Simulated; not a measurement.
# F12Ta2Ag2, r2SCAN: a self-consistent calculation at fixed positions

Program: an electronic-structure code (development build), plane waves with its own PAW datasets. The cell is strained, with displaced atoms. It was generated, and needn't be a real material.

## Input

Lengths are in Å, energies in eV and positions fractional. Keys for the starting density, mixing and convergence are left out.

```yaml
crystal:
  lattice:
    - [5.011482, 0.007633, -0.000673]
    - [0.007633, 5.006439, 0.003439]
    - [-0.001294, 0.006613, 9.630562]
  atoms:
    - { symbol: F, position: [0.717482, 0.73016, 0.00021] }
    - { symbol: F, position: [0.2778, 0.730485, 0.49416] }
    - { symbol: F, position: [0.248982, 0.283995, 0.005502] }
    - { symbol: F, position: [0.728804, 0.261041, 0.501686] }
    - { symbol: F, position: [0.815416, 0.188185, 0.135685] }
    - { symbol: F, position: [0.837593, 0.832455, 0.626564] }
    - { symbol: F, position: [0.204361, 0.796077, 0.132907] }
    - { symbol: F, position: [0.192746, 0.185464, 0.629225] }
    - { symbol: F, position: [0.80207, 0.803796, 0.363015] }
    - { symbol: F, position: [0.812311, 0.179574, 0.861746] }
    - { symbol: F, position: [0.176213, 0.190279, 0.362447] }
    - { symbol: F, position: [0.197859, 0.80782, 0.862246] }
    - { symbol: Ta, position: [0.982382, 0.001846, 5.7e-05] }
    - { symbol: Ta, position: [0.008673, 0.99624, 0.492513] }
    - { symbol: Ag, position: [0.513481, 0.501067, 0.258961] }
    - { symbol: Ag, position: [0.485506, 0.498696, 0.748465] }
kpoints:
  mp_grid: { grid: [4, 4, 2], shift: [0.5, 0.0, 0.0] }
magnetization:
  spin_polarized: false
scf:
  occupations: { method: fermi_dirac }
  lower_state_search: "off"
hamiltonian:
  pseudopotentials: { kind: paw }
  xc: r2scan
basis:
  ecutwfc: 500
```

## Result

- Free energy: -44825.1141 eV per cell, -2801.5696 eV per atom (its zero depends on the PAW datasets)
- Energy extrapolated to zero smearing: -44825.1141 eV per cell
- Valence electrons: 148
- k-points at the start of the run: 16
- Spin: not polarised

Electrons near each atom are the smooth valence density's integral over a sphere (radii in Å: F 0.96, Ta 1.40, Ag 1.40). The spheres may overlap, only waves up to 11 Å⁻¹ are summed, and the values aren't ionic charges.

| Atom | Electrons |
|---|---|
| F 1 | 6.76 |
| F 2 | 6.77 |
| F 3 | 6.75 |
| F 4 | 6.76 |
| F 5 | 6.82 |
| F 6 | 6.87 |
| F 7 | 6.74 |
| F 8 | 6.80 |
| F 9 | 6.79 |
| F 10 | 6.81 |
| F 11 | 6.84 |
| F 12 | 6.75 |
| Ta 13 | 12.29 |
| Ta 14 | 12.90 |
| Ag 15 | 17.72 |
| Ag 16 | 17.68 |

Long-wave Fourier components of the smooth valence density, as the integral over the cell of the density times exp(-iG·r), in electrons:

| h k l | d, Å | Re | Im |
|---|---|---|---|
| 0 0 1 | 9.631 | -1.64 | -1.30 |
| 1 0 0 | 5.011 | 3.02 | -0.42 |
| 0 1 0 | 5.006 | 2.84 | 0.38 |
| 0 0 2 | 4.815 | 6.45 | 1.96 |
| 1 0 -1 | 4.446 | -2.46 | 0.72 |
| 1 0 1 | 4.445 | 3.24 | 0.86 |
| 0 1 1 | 4.445 | -0.06 | 1.32 |
| 0 1 -1 | 4.440 | -1.36 | -0.66 |
| 1 1 0 | 3.547 | 51.1 | 0.26 |
| 1 -1 0 | 3.537 | 48.9 | 4.39 |
| 0 1 2 | 3.473 | 35.8 | -0.58 |
| 1 0 -2 | 3.473 | 38.0 | 1.73 |
| 1 0 2 | 3.472 | 36.2 | -0.78 |
| 0 1 -2 | 3.468 | 38.4 | 1.58 |

This state isn't known to be the ground state.
